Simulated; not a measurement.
# SeBeO10Cd2C2, revPBE: a self-consistent calculation at fixed positions

Program: an electronic-structure code (development build), plane waves with its own PAW datasets. The cell is a stack of two films. It was generated, and needn't be a real material.

## Input

Lengths are in Å, energies in eV and positions fractional. Keys for the starting density, mixing and convergence are left out.

```yaml
crystal:
  lattice:
    - [4.640365, -0.082748, -0.0502]
    - [2.246486, 4.097069, 0.022905]
    - [-0.09991, 0.107282, 9.448799]
  atoms:
    - { symbol: Se, position: [0.261262, 0.383307, 0.176174] }
    - { symbol: Be, position: [0.619921, 0.731121, 0.06124] }
    - { symbol: O, position: [0.198923, 0.310239, 0.32052] }
    - { symbol: O, position: [0.388388, 0.613346, 0.180518] }
    - { symbol: O, position: [0.56207, 0.039997, 0.14071] }
    - { symbol: O, position: [0.997709, 0.462149, 0.064806] }
    - { symbol: Cd, position: [0.689085, 0.824999, 0.467295] }
    - { symbol: Cd, position: [0.356782, 0.502606, 0.78291] }
    - { symbol: C, position: [0.697911, 0.828132, 0.910169] }
    - { symbol: C, position: [0.01124, 0.166899, 0.630442] }
    - { symbol: O, position: [0.177019, 0.857521, 0.921971] }
    - { symbol: O, position: [0.216036, 0.316308, 0.922016] }
    - { symbol: O, position: [0.715609, 0.292207, 0.919855] }
    - { symbol: O, position: [0.50121, 0.192592, 0.618968] }
    - { symbol: O, position: [0.514275, 0.672017, 0.62308] }
    - { symbol: O, position: [0.029666, 0.65756, 0.626279] }
kpoints:
  mp_grid: { grid: [5, 4, 2], shift: [0.5, 0.0, 0.5] }
magnetization:
  spin_polarized: false
scf:
  occupations: { method: cold, width: 0.0613 }
  lower_state_search: "off"
hamiltonian:
  pseudopotentials: { kind: paw }
  xc: revpbe
basis:
  ecutwfc: 420
```

## Result

- Free energy: -28233.0358 eV per cell, -1764.5647 eV per atom (its zero depends on the PAW datasets)
- Energy extrapolated to zero smearing: -28233.0346 eV per cell
- Valence electrons: 126
- k-points at the start of the run: 20
- Spin: not polarised

Electrons near each atom are the smooth valence density's integral over a sphere (radii in Å: Se 1.40, Be 1.31, O 0.95, Cd 1.40, C 1.06). The spheres may overlap, only waves up to 11 Å⁻¹ are summed, and the values aren't ionic charges.

| Atom | Electrons |
|---|---|
| Se 1 | 21.06 |
| Be 2 | 4.38 |
| O 3 | 6.09 |
| O 4 | 6.21 |
| O 5 | 6.00 |
| O 6 | 6.14 |
| Cd 7 | 18.91 |
| Cd 8 | 19.96 |
| C 9 | 3.17 |
| C 10 | 2.82 |
| O 11 | 5.42 |
| O 12 | 5.55 |
| O 13 | 5.45 |
| O 14 | 5.47 |
| O 15 | 5.53 |
| O 16 | 5.52 |

Long-wave Fourier components of the smooth valence density, as its integral over the cell times exp(-iG·r), in electrons:

| h k l | d, Å | Re | Im |
|---|---|---|---|
| 0 0 1 | 9.445 | 6.14 | 8.49 |
| 0 0 2 | 4.723 | -0.94 | -9.92 |
| 0 1 0 | 4.136 | -24.5 | 1.64 |
| 1 0 0 | 4.107 | -20.4 | -18.1 |
| 1 1 0 | 3.986 | -20.8 | 26.8 |
| 0 1 1 | 3.820 | -20.6 | -24.3 |
| 1 0 -1 | 3.808 | 5.75 | -16.1 |
| 0 1 -1 | 3.758 | -6.62 | -12.3 |
| 1 0 1 | 3.727 | 4.43 | -24.5 |
| 1 1 -1 | 3.681 | 15.6 | -21.0 |
| 1 1 1 | 3.663 | 10.3 | 28.0 |
| 0 0 3 | 3.148 | -20.6 | 5.10 |
| 0 1 2 | 3.146 | 20.4 | 20.5 |
| 1 0 -2 | 3.146 | 13.9 | 27.8 |

This state isn't known to be the ground state.
